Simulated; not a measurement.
# W4Te8, r2SCAN: a self-consistent calculation at fixed positions

Program: an electronic-structure code (development build), plane waves with its own PAW datasets. The cell is a known structure type with other elements put in, then strained and with its atoms displaced. It was generated, and needn't be a real material.

## Input

Lengths are in Å, energies in eV and positions fractional. Keys for the starting density, mixing and convergence are left out.

```yaml
crystal:
  lattice:
    - [6.438171, -0.01047, 0.067693]
    - [-0.01047, 6.539939, 0.047534]
    - [0.067693, 0.047534, 6.472754]
  atoms:
    - { symbol: W, position: [0.979508, 0.009543, 0.978813] }
    - { symbol: W, position: [0.506226, 0.030117, 0.516995] }
    - { symbol: W, position: [0.502386, 0.512234, 0.996852] }
    - { symbol: W, position: [0.007312, 0.492247, 0.477681] }
    - { symbol: Te, position: [0.373966, 0.381253, 0.37889] }
    - { symbol: Te, position: [0.108004, 0.619466, 0.873443] }
    - { symbol: Te, position: [0.907357, 0.1171, 0.62141] }
    - { symbol: Te, position: [0.609979, 0.887154, 0.115916] }
    - { symbol: Te, position: [0.616094, 0.620935, 0.595126] }
    - { symbol: Te, position: [0.890316, 0.378733, 0.135119] }
    - { symbol: Te, position: [0.12793, 0.851689, 0.38451] }
    - { symbol: Te, position: [0.38123, 0.120143, 0.882071] }
kpoints:
  mp_grid: { grid: [3, 3, 3], shift: [0.5, 0.5, 0.0] }
magnetization:
  spin_polarized: false
scf:
  occupations: { method: fermi_dirac, width: 0.0669 }
  lower_state_search: "off"
hamiltonian:
  pseudopotentials: { kind: paw }
  xc: r2scan
basis:
  ecutwfc: 500
```

## Result

- Free energy: -97539.1560 eV per cell, -8128.2630 eV per atom (its zero depends on the PAW datasets)
- Energy extrapolated to zero smearing: -97539.0341 eV per cell
- Valence electrons: 184
- k-points at the start of the run: 14
- Spin: not polarised

Electrons near each atom are the smooth valence density's integral over a sphere (radii in Å: W 1.40, Te 1.40). The spheres may overlap, only waves up to 11 Å⁻¹ are summed, and the values aren't ionic charges.

| Atom | Electrons |
|---|---|
| W 1 | 12.61 |
| W 2 | 12.52 |
| W 3 | 12.43 |
| W 4 | 12.81 |
| Te 5 | 14.47 |
| Te 6 | 14.30 |
| Te 7 | 14.45 |
| Te 8 | 14.38 |
| Te 9 | 14.31 |
| Te 10 | 14.43 |
| Te 11 | 14.32 |
| Te 12 | 14.40 |

Long-wave Fourier components of the smooth valence density, as the integral over the cell of the density times exp(-iG·r), in electrons:

| h k l | d, Å | Re | Im |
|---|---|---|---|
| 0 1 0 | 6.539 | -1.46 | -1.25 |
| 0 0 1 | 6.471 | -2.41 | -0.31 |
| 1 0 0 | 6.437 | 1.71 | -1.84 |
| 0 1 1 | 4.634 | 3.96 | 6.83 |
| 1 0 1 | 4.612 | -0.13 | 3.07 |
| 1 -1 0 | 4.595 | -1.91 | 2.65 |
| 1 1 0 | 4.580 | -1.91 | 1.66 |
| 0 1 -1 | 4.566 | 2.75 | -6.25 |
| 1 0 -1 | 4.516 | -1.62 | 1.54 |
| 1 1 1 | 3.783 | 0.01 | 1.42 |
| 1 -1 1 | 3.755 | 2.63 | 7.11 |
| 1 -1 -1 | 3.739 | -0.15 | -2.03 |
| 1 1 -1 | 3.695 | 1.09 | -2.69 |
| 0 2 0 | 3.270 | 34.3 | -4.92 |

This state isn't known to be the ground state.
